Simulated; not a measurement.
# SnNi2Cu, PBE: a self-consistent calculation at fixed positions

Program: an electronic-structure code (development build), plane waves with its own PAW datasets. The cell is strained, with displaced atoms. It was generated, and needn't be a real material.

## Input

Lengths are in Å, energies in eV and positions fractional. Keys for the starting density, mixing and convergence are left out.

```yaml
crystal:
  lattice:
    - [-0.001796, 2.970016, 2.970941]
    - [2.969365, -0.000442, 2.969587]
    - [2.971856, 2.971154, -0.002933]
  atoms:
    - { symbol: Sn, position: [0.474695, 0.492666, 0.497059] }
    - { symbol: Ni, position: [0.277089, 0.257438, 0.219295] }
    - { symbol: Ni, position: [0.796574, 0.775035, 0.709647] }
    - { symbol: Cu, position: [0.981627, 0.988445, 0.911061] }
kpoints:
  mp_grid: { grid: [5, 5, 5], shift: [0.0, 0.0, 0.0] }
magnetization:
  spin_polarized: false
scf:
  occupations: { method: fermi_dirac }
  lower_state_search: "off"
hamiltonian:
  pseudopotentials: { kind: paw }
  xc: pbe
basis:
  ecutwfc: 420
```

## Result

- Free energy: -24328.1169 eV per cell, -6082.0292 eV per atom (its zero depends on the PAW datasets)
- Energy extrapolated to zero smearing: -24328.0856 eV per cell
- Valence electrons: 69
- k-points at the start of the run: 63
- Spin: not polarised

Electrons near each atom are the smooth valence density's integral over a sphere (radii in Å: Sn 1.40, Ni 1.38, Cu 1.40). The spheres may overlap, only waves up to 11 Å⁻¹ are summed, and the values aren't ionic charges.

| Atom | Electrons |
|---|---|
| Sn 1 | 12.66 |
| Ni 2 | 17.94 |
| Ni 3 | 18.16 |
| Cu 4 | 19.12 |

Long-wave Fourier components of the smooth valence density, as the integral over the cell of the density times exp(-iG·r), in electrons:

| h k l | d, Å | Re | Im |
|---|---|---|---|
| 0 0 1 | 3.433 | 3.13 | 7.81 |
| 1 0 0 | 3.432 | 8.09 | -0.07 |
| 0 1 0 | 3.430 | 7.90 | 0.54 |
| 1 1 1 | 3.429 | -0.04 | 8.73 |
| 1 1 0 | 2.972 | -3.32 | 13.3 |
| 0 1 1 | 2.971 | -7.21 | 5.83 |
| 1 0 1 | 2.971 | -7.89 | 10.8 |
| 1 0 -1 | 2.103 | 35.7 | -13.8 |
| 0 1 -1 | 2.102 | 36.6 | -12.3 |
| 1 1 2 | 2.101 | 30.1 | 15.1 |
| 1 -1 0 | 2.101 | 38.9 | -1.69 |
| 2 1 1 | 2.100 | 33.1 | 3.77 |
| 1 2 1 | 2.100 | 34.5 | 5.53 |
| 1 1 -1 | 1.793 | 7.65 | -6.08 |

This state isn't known to be the ground state. Spin polarisation was switched off, and a magnetic state may lie much lower.
